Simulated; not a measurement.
# Al6Zr2, BLYP: a self-consistent calculation at fixed positions

Program: an electronic-structure code (development build), plane waves with its own PAW datasets. The cell is strained, with displaced atoms. It was generated, and needn't be a real material.

## Input

Lengths are in Å, energies in eV and positions fractional. Keys for the starting density, mixing and convergence are left out.

```yaml
crystal:
  lattice:
    - [-0.018063, 3.911903, 0.030878]
    - [3.868503, -0.018063, 0.071624]
    - [1.770459, 1.880201, -8.292001]
  atoms:
    - { symbol: Al, position: [0.52194, 0.035438, 0.01852] }
    - { symbol: Al, position: [0.027094, 0.523451, 0.002003] }
    - { symbol: Al, position: [0.77, 0.240836, 0.510517] }
    - { symbol: Al, position: [0.251093, 0.800227, 0.477359] }
    - { symbol: Al, position: [0.346964, 0.395731, 0.24777] }
    - { symbol: Al, position: [0.603063, 0.63182, 0.710278] }
    - { symbol: Zr, position: [0.114241, 0.184402, 0.76443] }
    - { symbol: Zr, position: [0.828076, 0.917423, 0.245372] }
kpoints:
  mp_grid: { grid: [5, 5, 2], shift: [0.0, 0.5, 0.5] }
magnetization:
  spin_polarized: false
scf:
  occupations: { method: gaussian, width: 0.126 }
  lower_state_search: "off"
hamiltonian:
  pseudopotentials: { kind: paw }
  xc: blyp
basis:
  ecutwfc: 420
```

## Result

- Free energy: -11637.2652 eV per cell, -1454.6582 eV per atom (its zero depends on the PAW datasets)
- Energy extrapolated to zero smearing: -11637.2517 eV per cell
- Valence electrons: 42
- k-points at the start of the run: 25
- Spin: not polarised

Electrons near each atom are the smooth valence density's integral over a sphere (radii in Å: Al 1.40, Zr 1.40). The spheres may overlap, only waves up to 11 Å⁻¹ are summed, and the values aren't ionic charges.

| Atom | Electrons |
|---|---|
| Al 1 | 2.48 |
| Al 2 | 2.44 |
| Al 3 | 2.46 |
| Al 4 | 2.45 |
| Al 5 | 2.52 |
| Al 6 | 2.49 |
| Zr 7 | 10.40 |
| Zr 8 | 10.53 |

Long-wave Fourier components of the smooth valence density, as its integral over the cell times exp(-iG·r), in electrons:

| h k l | d, Å | Re | Im |
|---|---|---|---|
| 0 0 1 | 8.338 | 0.73 | -0.61 |
| 0 0 2 | 4.169 | -13.5 | 0.15 |
| 1 0 0 | 3.822 | 7.93 | 1.45 |
| 0 1 0 | 3.798 | 8.42 | -3.24 |
| 1 0 1 | 3.794 | 10.6 | 1.58 |
| 0 1 1 | 3.736 | 9.53 | -4.35 |
| 0 1 -1 | 3.231 | -8.16 | 2.53 |
| 1 0 -1 | 3.223 | -8.28 | -2.13 |
| 1 0 2 | 3.175 | -5.10 | -0.20 |
| 0 1 2 | 3.120 | -5.63 | 2.71 |
| 0 0 3 | 2.779 | -1.67 | 0.06 |
| 1 -1 0 | 2.763 | 8.64 | 5.35 |
| 1 1 1 | 2.736 | 9.48 | -1.14 |
| 1 -1 1 | 2.635 | 1.01 | 0.58 |

This state isn't known to be the ground state.
